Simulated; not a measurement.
# Cl2Ni6, PBE: a self-consistent calculation at fixed positions

Program: an electronic-structure code (development build), plane waves with its own PAW datasets. The cell is a known structure type with other elements put in, then strained and with its atoms displaced. It was generated, and needn't be a real material.

## Input

Lengths are in Å, energies in eV and positions fractional. Keys for the starting density, mixing and convergence are left out.

```yaml
crystal:
  lattice:
    - [2.754484, 4.662089, 0.074383]
    - [-2.71288, 4.638068, 0.206295]
    - [-0.112116, 0.137731, 4.631035]
  atoms:
    - { symbol: Cl, position: [0.297839, 0.356696, 0.265106] }
    - { symbol: Cl, position: [0.671088, 0.710169, 0.762687] }
    - { symbol: Ni, position: [0.829023, 0.842681, 0.224465] }
    - { symbol: Ni, position: [0.197223, 0.65978, 0.733759] }
    - { symbol: Ni, position: [0.327425, 0.815408, 0.215525] }
    - { symbol: Ni, position: [0.182107, 0.158425, 0.76493] }
    - { symbol: Ni, position: [0.829479, 0.291884, 0.230153] }
    - { symbol: Ni, position: [0.66707, 0.152826, 0.761845] }
kpoints:
  mp_grid: { grid: [4, 4, 4], shift: [0.0, 0.0, 0.5] }
magnetization:
  spin_polarized: false
scf:
  occupations: { method: fermi_dirac }
  lower_state_search: "off"
hamiltonian:
  pseudopotentials: { kind: paw }
  xc: pbe
basis:
  ecutwfc: 420
```

## Result

- Free energy: -37191.7935 eV per cell, -4648.9742 eV per atom (its zero depends on the PAW datasets)
- Energy extrapolated to zero smearing: -37191.4604 eV per cell
- Valence electrons: 122
- k-points at the start of the run: 32
- Spin: not polarised

Electrons near each atom are the smooth valence density's integral over a sphere (radii in Å: Cl 1.28, Ni 1.38). The spheres may overlap, only waves up to 11 Å⁻¹ are summed, and the values aren't ionic charges.

| Atom | Electrons |
|---|---|
| Cl 1 | 6.15 |
| Cl 2 | 6.18 |
| Ni 3 | 17.33 |
| Ni 4 | 17.29 |
| Ni 5 | 17.35 |
| Ni 6 | 17.31 |
| Ni 7 | 17.28 |
| Ni 8 | 17.40 |

Long-wave Fourier components of the smooth valence density, as its integral over the cell times exp(-iG·r), in electrons:

| h k l | d, Å | Re | Im |
|---|---|---|---|
| 1 0 0 | 4.731 | 7.66 | -2.24 |
| 0 1 0 | 4.686 | 15.8 | 0.47 |
| 1 1 0 | 4.644 | 15.3 | 4.78 |
| 0 0 1 | 4.621 | 8.89 | 0.51 |
| 0 1 1 | 3.416 | 20.0 | 0.43 |
| 1 1 1 | 3.379 | -13.4 | -9.18 |
| 1 0 -1 | 3.325 | -19.3 | 6.80 |
| 1 0 1 | 3.287 | 19.3 | -1.72 |
| 1 1 -1 | 3.181 | 15.2 | 2.26 |
| 0 1 -1 | 3.177 | -11.3 | 0.33 |
| 1 -1 0 | 2.731 | -19.6 | 9.17 |
| 2 1 0 | 2.706 | -21.1 | -2.04 |
| 1 2 0 | 2.681 | -18.9 | -0.43 |
| 1 -1 -1 | 2.403 | -3.65 | 0.47 |

This state isn't known to be the ground state.
